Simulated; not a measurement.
# Bi2S2Te, a composed functional: a self-consistent calculation at fixed positions

Program: an electronic-structure code (development build), plane waves with its own PAW datasets. The cell is a known structure type with other elements put in, at an estimated volume, with no exact symmetry. It was generated, and needn't be a real material.

## Input

Lengths are in Å, energies in eV and positions fractional. Keys for the starting density, mixing and convergence are left out.

```yaml
crystal:
  lattice:
    - [4.33567755, 0.0545434, -0.0986832]
    - [-2.1206029, 3.61220063, 0.10979412]
    - [-2.38122215, 1.34796273, 9.55123957]
  atoms:
    - { symbol: Bi, position: [0.431062, 0.618582, 0.188006] }
    - { symbol: Bi, position: [0.62044, 0.382792, 0.824486] }
    - { symbol: S, position: [0.191193, 0.777662, 0.633384] }
    - { symbol: S, position: [0.768855, 0.221971, 0.364644] }
    - { symbol: Te, position: [0.974697, 0.017435, 0.0131] }
kpoints:
  mp_grid: { grid: [5, 5, 2], shift: [0.0, 0.5, 0.0] }
magnetization:
  spin_polarized: false
scf:
  occupations: { method: gaussian, width: 0.0223 }
  lower_state_search: "off"
hamiltonian:
  pseudopotentials: { kind: paw }
  xc: { exchange: { pbe: 0.31, b88: 0.69 }, correlation: lyp }
basis:
  ecutwfc: 420
```

## Result

- Free energy: -33623.8019 eV per cell, -6724.7604 eV per atom (its zero depends on the PAW datasets)
- Energy extrapolated to zero smearing: -33623.8019 eV per cell
- Valence electrons: 58
- k-points at the start of the run: 26
- Spin: not polarised

Electrons near each atom are the smooth valence density's integral over a sphere (radii in Å: Bi 1.40, S 1.32, Te 1.40). The spheres may overlap, only waves up to 11 Å⁻¹ are summed, and the values aren't ionic charges.

| Atom | Electrons |
|---|---|
| Bi 1 | 12.75 |
| Bi 2 | 12.71 |
| S 3 | 4.99 |
| S 4 | 5.06 |
| Te 5 | 14.34 |

Long-wave Fourier components of the smooth valence density, as its integral over the cell times exp(-iG·r), in electrons:

| h k l | d, Å | Re | Im |
|---|---|---|---|
| 0 0 1 | 9.470 | 18.9 | -1.72 |
| 0 0 2 | 4.735 | -3.13 | -0.95 |
| 1 0 0 | 3.722 | -2.96 | 4.48 |
| 1 -1 -1 | 3.675 | -2.36 | 5.71 |
| 1 0 -1 | 3.661 | 7.63 | 1.52 |
| 0 1 0 | 3.592 | -1.76 | -1.14 |
| 0 1 1 | 3.553 | 10.5 | -2.32 |
| 1 -1 0 | 3.512 | 8.44 | 1.45 |
| 1 -1 -2 | 3.346 | -2.92 | 5.93 |
| 1 0 1 | 3.295 | -0.84 | 4.17 |
| 0 1 -1 | 3.193 | -1.86 | -0.80 |
| 1 0 -2 | 3.173 | 30.6 | 2.46 |
| 0 0 3 | 3.157 | -1.52 | -0.46 |
| 0 1 2 | 3.112 | 30.8 | -3.91 |

This state isn't known to be the ground state.
